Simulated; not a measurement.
# Ba2As2, a composed functional: a self-consistent calculation at fixed positions

Program: an electronic-structure code (development build), plane waves with its own PAW datasets. The cell is a known structure type with other elements put in, at an estimated volume. It was generated, and needn't be a real material.

## Input

Lengths are in Å, energies in eV and positions fractional. Keys for the starting density, mixing and convergence are left out.

```yaml
crystal:
  lattice:
    - [5.189748, 0.0, 0.0]
    - [2.594874, -6.127741, 0.0]
    - [0.0, 0.0, -4.41185]
  atoms:
    - { symbol: Ba, position: [0.14, 0.72, 0.75] }
    - { symbol: Ba, position: [0.86, 0.28, 0.25] }
    - { symbol: As, position: [0.436, 0.128, 0.75] }
    - { symbol: As, position: [0.564, 0.872, 0.25] }
kpoints:
  mp_grid: { grid: [2, 2, 3], shift: [0, 0, 0] }
magnetization:
  spin_polarized: false
scf:
  occupations: { method: fermi_dirac, width: 0.0292 }
hamiltonian:
  pseudopotentials: { kind: paw }
  xc: { exchange: pbesol, correlation: pbesol, exx: { coeff: 0.078 } }
basis:
  ecutwfc: 420
```

## Result

The hybrid ran on the mesh above. Its free energy and density were then corrected to a 4×3×4 mesh, by adding the change that a PBEsol run showed between the two meshes.

- Free energy: -21380.4030 eV per cell, -5345.1007 eV per atom (its zero depends on the PAW datasets)
- Valence electrons: 50
- k-points at the start of the run: 6
- Spin: not polarised

Electrons near each atom are the smooth valence density's integral over a sphere (radii in Å: Ba 1.40, As 1.40). The spheres may overlap, only waves up to 11 Å⁻¹ are summed, and the values aren't ionic charges.

| Atom | Electrons |
|---|---|
| Ba 1 | 7.34 |
| Ba 2 | 7.34 |
| As 3 | 13.89 |
| As 4 | 13.89 |

Long-wave Fourier components of the smooth valence density, as its integral over the cell times exp(-iG·r), in electrons:

| h k l | d, Å | Re | Im |
|---|---|---|---|
| 0 1 0 | 6.128 | 16.0 | 0.00 |
| 1 0 0 | 4.779 | -15.4 | 0.00 |
| 1 1 0 | 4.779 | -15.4 | 0.00 |
| 0 1 1 | 3.580 | 7.31 | 0.00 |
| 0 1 -1 | 3.580 | -7.31 | 0.00 |
| 1 0 1 | 3.242 | 14.2 | 0.00 |
| 1 0 -1 | 3.242 | -14.2 | 0.00 |
| 1 1 1 | 3.242 | -14.2 | 0.00 |
| 1 1 -1 | 3.242 | 14.2 | 0.00 |
| 1 2 0 | 3.210 | -14.0 | 0.00 |
| 1 -1 0 | 3.210 | -14.0 | 0.00 |
| 0 2 0 | 3.064 | -7.58 | 0.00 |
| 1 2 1 | 2.596 | -19.2 | 0.00 |
| 1 2 -1 | 2.596 | 19.2 | 0.00 |

This state isn't known to be the ground state.
